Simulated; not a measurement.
# Sn8Lu4Ag4F4Cl4, a composed functional: a self-consistent calculation at fixed positions

Program: an electronic-structure code (development build), plane waves with its own PAW datasets. The cell is a stack of two films. It was generated, and needn't be a real material.

## Input

Lengths are in Å, energies in eV and positions fractional. Keys for the starting density, mixing and convergence are left out.

```yaml
crystal:
  lattice:
    - [4.384015, 0.046242, 0.006028]
    - [-0.068634, -6.741286, 0.074927]
    - [0.024898, -0.208507, 19.191883]
  atoms:
    - { symbol: Sn, position: [0.150342, 0.015933, 0.042547] }
    - { symbol: Sn, position: [0.619517, 0.016357, 0.281287] }
    - { symbol: Sn, position: [0.130718, 0.519849, 0.200179] }
    - { symbol: Sn, position: [0.631435, 0.515563, 0.441865] }
    - { symbol: Lu, position: [0.644545, 0.736278, 0.124262] }
    - { symbol: Lu, position: [0.156894, 0.737223, 0.360752] }
    - { symbol: Lu, position: [0.645722, 0.240384, 0.123093] }
    - { symbol: Lu, position: [0.132286, 0.236706, 0.361669] }
    - { symbol: Ag, position: [0.158312, 0.427335, 0.043003] }
    - { symbol: Ag, position: [0.633985, 0.43065, 0.279888] }
    - { symbol: Ag, position: [0.148657, 0.920226, 0.201085] }
    - { symbol: Ag, position: [0.642163, 0.909008, 0.444584] }
    - { symbol: F, position: [0.087742, 0.206791, 0.882778] }
    - { symbol: F, position: [0.568853, 0.899929, 0.641876] }
    - { symbol: F, position: [0.074206, 0.70642, 0.622922] }
    - { symbol: F, position: [0.584874, 0.391403, 0.86339] }
    - { symbol: Cl, position: [0.081256, 0.211701, 0.560312] }
    - { symbol: Cl, position: [0.576774, 0.903258, 0.807093] }
    - { symbol: Cl, position: [0.068847, 0.691668, 0.939897] }
    - { symbol: Cl, position: [0.581732, 0.411166, 0.698275] }
    - { symbol: Sn, position: [0.085973, 0.015235, 0.67339] }
    - { symbol: Sn, position: [0.568663, 0.090576, 0.913793] }
    - { symbol: Sn, position: [0.088848, 0.528587, 0.831224] }
    - { symbol: Sn, position: [0.583946, 0.588347, 0.58519] }
kpoints:
  mp_grid: { grid: [4, 3, 1], shift: [0.5, 0.5, 0.5] }
magnetization:
  spin_polarized: false
scf:
  occupations: { method: fermi_dirac }
  lower_state_search: "off"
hamiltonian:
  pseudopotentials: { kind: paw }
  xc: { exchange: pbe, correlation: pbe }
basis:
  ecutwfc: 420
```

## Result

- Free energy: -145045.2520 eV per cell, -6043.5522 eV per atom (its zero depends on the PAW datasets)
- Energy extrapolated to zero smearing: -145045.1139 eV per cell
- Valence electrons: 344
- k-points at the start of the run: 6
- Spin: not polarised

Electrons near each atom are the smooth valence density's integral over a sphere (radii in Å: Sn 1.40, Lu 1.40, Ag 1.40, F 0.96, Cl 1.28). The spheres may overlap, only waves up to 11 Å⁻¹ are summed, and the values aren't ionic charges.

| Atom | Electrons |
|---|---|
| Sn 1 | 12.32 |
| Sn 2 | 12.40 |
| Sn 3 | 12.44 |
| Sn 4 | 12.37 |
| Lu 5 | 22.86 |
| Lu 6 | 22.85 |
| Lu 7 | 22.84 |
| Lu 8 | 22.80 |
| Ag 9 | 18.06 |
| Ag 10 | 18.20 |
| Ag 11 | 18.24 |
| Ag 12 | 18.04 |
| F 13 | 6.68 |
| F 14 | 6.67 |
| F 15 | 6.67 |
| F 16 | 6.68 |
| Cl 17 | 6.19 |
| Cl 18 | 6.23 |
| Cl 19 | 6.27 |
| Cl 20 | 6.21 |
| Sn 21 | 11.95 |
| Sn 22 | 12.08 |
| Sn 23 | 12.00 |
| Sn 24 | 12.02 |

Long-wave Fourier components of the smooth valence density, as its integral over the cell times exp(-iG·r), in electrons:

| h k l | d, Å | Re | Im |
|---|---|---|---|
| 0 0 1 | 19.188 | 8.90 | -78.9 |
| 0 0 2 | 9.594 | -15.5 | -1.98 |
| 0 1 0 | 6.739 | -2.59 | 3.48 |
| 0 1 1 | 6.402 | -0.81 | -23.6 |
| 0 0 3 | 6.396 | 6.71 | -16.5 |
| 0 1 -1 | 6.315 | -3.95 | -26.1 |
| 0 1 2 | 5.573 | 13.4 | -5.55 |
| 0 1 -2 | 5.458 | -15.5 | 2.42 |
| 0 0 4 | 4.797 | -78.6 | -4.05 |
| 0 1 3 | 4.691 | 14.7 | -12.1 |
| 0 1 -3 | 4.589 | 6.22 | -9.05 |
| 1 0 0 | 4.383 | -4.71 | -4.23 |
| 1 0 1 | 4.276 | 3.97 | -3.43 |
| 1 0 -1 | 4.270 | 4.26 | -8.32 |

This state isn't known to be the ground state.
